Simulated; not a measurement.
# Ga2O4Cu2, r2SCAN: a self-consistent calculation at fixed positions

Program: an electronic-structure code (development build), plane waves with its own PAW datasets. The cell matches entry 1537363 of the Crystallography Open Database, at 0.974 times its volume per atom.

## Input

Lengths are in Å, energies in eV and positions fractional. Keys for the starting density, mixing and convergence are left out.

```yaml
crystal:
  lattice:
    - [5.91286389, 0.0, 0.0]
    - [5.1513671, 2.9026453, 0.0]
    - [10.3027342, 2.70287058, 5.13769001]
  atoms:
    - { symbol: Ga, position: [0.5, 0.5, 0.25] }
    - { symbol: Ga, position: [0.5, 0.5, 0.75] }
    - { symbol: O, position: [0.11, 0.11, 0.055] }
    - { symbol: O, position: [0.11, 0.11, 0.555] }
    - { symbol: O, position: [0.89, 0.89, 0.445] }
    - { symbol: O, position: [0.89, 0.89, 0.945] }
    - { symbol: Cu, position: [0.0, 0.0, 0.0] }
    - { symbol: Cu, position: [0.0, 0.0, 0.5] }
kpoints:
  mp_grid: { grid: [7, 7, 4], shift: [0.0, 0.0, 0.5] }
magnetization:
  spin_polarized: true
scf:
  occupations: { method: cold, width: 0.017 }
hamiltonian:
  pseudopotentials: { kind: paw }
  xc: r2scan
basis:
  ecutwfc: 500
```

## Result

- Free energy: -23118.9486 eV per cell, -2889.8686 eV per atom (its zero depends on the PAW datasets)
- Energy extrapolated to zero smearing: -23118.9486 eV per cell
- Valence electrons: 88
- k-points at the start of the run: 56
- Spin: collinear, with every site's spin moment under 0.01 μB

Electrons near each atom are the smooth valence density's integral over a sphere (radii in Å: Ga 1.40, O 0.95, Cu 1.40). The spheres may overlap, only waves up to 11 Å⁻¹ are summed, and the values aren't ionic charges.

| Atom | Electrons |
|---|---|
| Ga 1 | 12.96 |
| Ga 2 | 12.96 |
| O 3 | 5.81 |
| O 4 | 5.81 |
| O 5 | 5.81 |
| O 6 | 5.81 |
| Cu 7 | 18.89 |
| Cu 8 | 18.89 |

Long-wave Fourier components of the smooth valence density, as its integral over the cell times exp(-iG·r), in electrons:

| h k l | d, Å | Re | Im |
|---|---|---|---|
| 1 1 2 | 5.653 | 1.40 | 0.00 |
| 2 2 4 | 2.827 | 36.6 | 0.00 |
| 0 1 0 | 2.569 | 22.8 | 0.00 |
| 1 0 0 | 2.569 | 22.8 | 0.00 |
| 0 0 2 | 2.569 | 22.8 | 0.00 |
| 1 0 2 | 2.485 | 45.5 | 0.00 |
| 0 1 2 | 2.485 | 45.5 | 0.00 |
| 1 1 0 | 2.485 | 45.5 | 0.00 |
| 1 2 2 | 2.216 | 26.8 | 0.00 |
| 2 1 2 | 2.216 | 26.8 | 0.00 |
| 1 1 4 | 2.216 | 26.8 | 0.00 |
| 2 2 2 | 2.063 | -3.02 | 0.00 |
| 1 2 4 | 2.063 | -3.02 | 0.00 |
| 2 1 4 | 2.063 | -3.02 | 0.00 |

This state isn't known to be the ground state.
